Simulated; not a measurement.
# Cr2S4Li2, r2SCAN: a self-consistent calculation at fixed positions

Program: an electronic-structure code (development build), plane waves with its own PAW datasets. The cell is strained, with displaced atoms. It was generated, and needn't be a real material. It carries a charge of -1 e.

## Input

Lengths are in Å, energies in eV and positions fractional. Keys for the starting density, mixing and convergence are left out.

```yaml
crystal:
  lattice:
    - [5.237872, 3.052921, -0.084732]
    - [-1.699646, 2.972708, -0.004279]
    - [-0.07007, -0.049062, 5.851333]
  atoms:
    - { symbol: Cr, position: [0.999765, 0.002365, 0.006018] }
    - { symbol: Cr, position: [0.499921, 0.501973, 0.004106] }
    - { symbol: S, position: [0.172312, 0.512643, 0.215971] }
    - { symbol: S, position: [0.659915, 0.009791, 0.221294] }
    - { symbol: S, position: [0.33589, 0.016084, 0.775531] }
    - { symbol: S, position: [0.831232, 0.499351, 0.775237] }
    - { symbol: Li, position: [0.998485, 0.020859, 0.503642] }
    - { symbol: Li, position: [0.499206, 0.506944, 0.493425] }
kpoints:
  mp_grid: { grid: [3, 5, 3], shift: [0.0, 0.0, 0.0] }
magnetization:
  spin_polarized: false
scf:
  occupations: { method: tetrahedron }
  lower_state_search: "off"
hamiltonian:
  pseudopotentials: { kind: paw }
  xc: r2scan
total_charge: -1
basis:
  ecutwfc: 500
```

## Result

- Free energy: -10796.2023 eV per cell, -1349.5253 eV per atom (its zero depends on the PAW datasets)
- Valence electrons: 59
- k-points at the start of the run: 23
- Spin: not polarised

Electrons near each atom are the smooth valence density's integral over a sphere (radii in Å: Cr 1.40, S 1.32, Li 1.40). The spheres may overlap, only waves up to 11 Å⁻¹ are summed, and the values aren't ionic charges.

| Atom | Electrons |
|---|---|
| Cr 1 | 13.65 |
| Cr 2 | 13.74 |
| S 3 | 5.63 |
| S 4 | 5.62 |
| S 5 | 5.57 |
| S 6 | 5.57 |
| Li 7 | 2.85 |
| Li 8 | 2.90 |

Long-wave Fourier components of the smooth valence density, as the integral over the cell of the density times exp(-iG·r), in electrons:

| h k l | d, Å | Re | Im |
|---|---|---|---|
| 1 0 0 | 6.061 | -0.46 | -0.10 |
| 0 0 1 | 5.850 | 23.2 | -0.75 |
| 1 0 -1 | 4.270 | 0.18 | -0.34 |
| 1 0 1 | 4.150 | -0.19 | 0.04 |
| 0 1 0 | 3.424 | -0.04 | -0.49 |
| 2 0 0 | 3.030 | 17.3 | 0.09 |
| 1 1 0 | 2.992 | 17.2 | -0.21 |
| 1 -1 0 | 2.971 | 17.0 | 0.30 |
| 0 1 -1 | 2.958 | -0.41 | 0.13 |
| 0 1 1 | 2.952 | 0.24 | 0.09 |
| 0 0 2 | 2.925 | 12.3 | -1.49 |
| 2 0 -1 | 2.723 | 20.9 | 0.48 |
| 1 1 -1 | 2.681 | 5.84 | 1.30 |
| 1 0 -2 | 2.664 | 0.32 | 0.48 |

This state isn't known to be the ground state. Spin polarisation was switched off, and a magnetic state may lie much lower.
